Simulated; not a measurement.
# CsHgCl2Br, a composed functional: a self-consistent calculation at fixed positions

Program: an electronic-structure code (development build), plane waves with its own PAW datasets. The cell is a crystal's, with a point defect. It was generated, and needn't be a real material.

## Input

Lengths are in Å, energies in eV and positions fractional. Keys for the starting density, mixing and convergence are left out.

```yaml
crystal:
  lattice:
    - [5.634475, 0.070871, 0.055038]
    - [0.070871, 5.698961, 0.045933]
    - [0.055038, 0.045933, 5.666934]
  atoms:
    - { symbol: Cs, position: [0.99495, 0.005413, 0.012948] }
    - { symbol: Hg, position: [0.497103, 0.508685, 0.5075] }
    - { symbol: Cl, position: [0.972025, 0.518765, 0.487941] }
    - { symbol: Br, position: [0.485272, 0.990374, 0.495446] }
    - { symbol: Cl, position: [0.493819, 0.482473, 0.011582] }
kpoints:
  mp_grid: { grid: [3, 3, 3], shift: [0.0, 0.0, 0.5] }
magnetization:
  spin_polarized: false
scf:
  occupations: { method: fermi_dirac, width: 0.0161 }
  lower_state_search: "off"
hamiltonian:
  pseudopotentials: { kind: paw }
  xc: { exchange: rpw86, correlation: pbe }
basis:
  ecutwfc: 420
```

## Result

- Free energy: -24633.6641 eV per cell, -4926.7328 eV per atom (its zero depends on the PAW datasets)
- Energy extrapolated to zero smearing: -24633.6641 eV per cell
- Valence electrons: 50
- k-points at the start of the run: 14
- Spin: not polarised

Electrons near each atom are the smooth valence density's integral over a sphere (radii in Å: Cs 1.40, Hg 1.40, Cl 1.28, Br 1.40). The spheres may overlap, only waves up to 11 Å⁻¹ are summed, and the values aren't ionic charges.

| Atom | Electrons |
|---|---|
| Cs 1 | 6.64 |
| Hg 2 | 18.31 |
| Cl 3 | 6.13 |
| Br 4 | 6.01 |
| Cl 5 | 6.12 |

Long-wave Fourier components of the smooth valence density, as its integral over the cell times exp(-iG·r), in electrons:

| h k l | d, Å | Re | Im |
|---|---|---|---|
| 0 1 0 | 5.697 | -17.0 | 1.10 |
| 0 0 1 | 5.666 | -16.3 | -0.74 |
| 1 0 0 | 5.632 | -16.4 | 0.18 |
| 1 1 0 | 4.056 | 15.4 | -0.80 |
| 0 1 1 | 4.049 | 15.3 | -2.86 |
| 1 0 1 | 4.033 | 14.4 | -1.20 |
| 0 1 -1 | 3.986 | 15.2 | -1.83 |
| 1 -1 0 | 3.957 | 15.3 | -0.48 |
| 1 0 -1 | 3.957 | 14.1 | 0.75 |
| 1 1 1 | 3.338 | 1.57 | 2.30 |
| 1 1 -1 | 3.260 | 1.22 | 1.35 |
| 1 -1 1 | 3.248 | 1.00 | 0.65 |
| 1 -1 -1 | 3.240 | 1.25 | -0.22 |
| 0 2 0 | 2.849 | 23.4 | -1.21 |

This state isn't known to be the ground state.
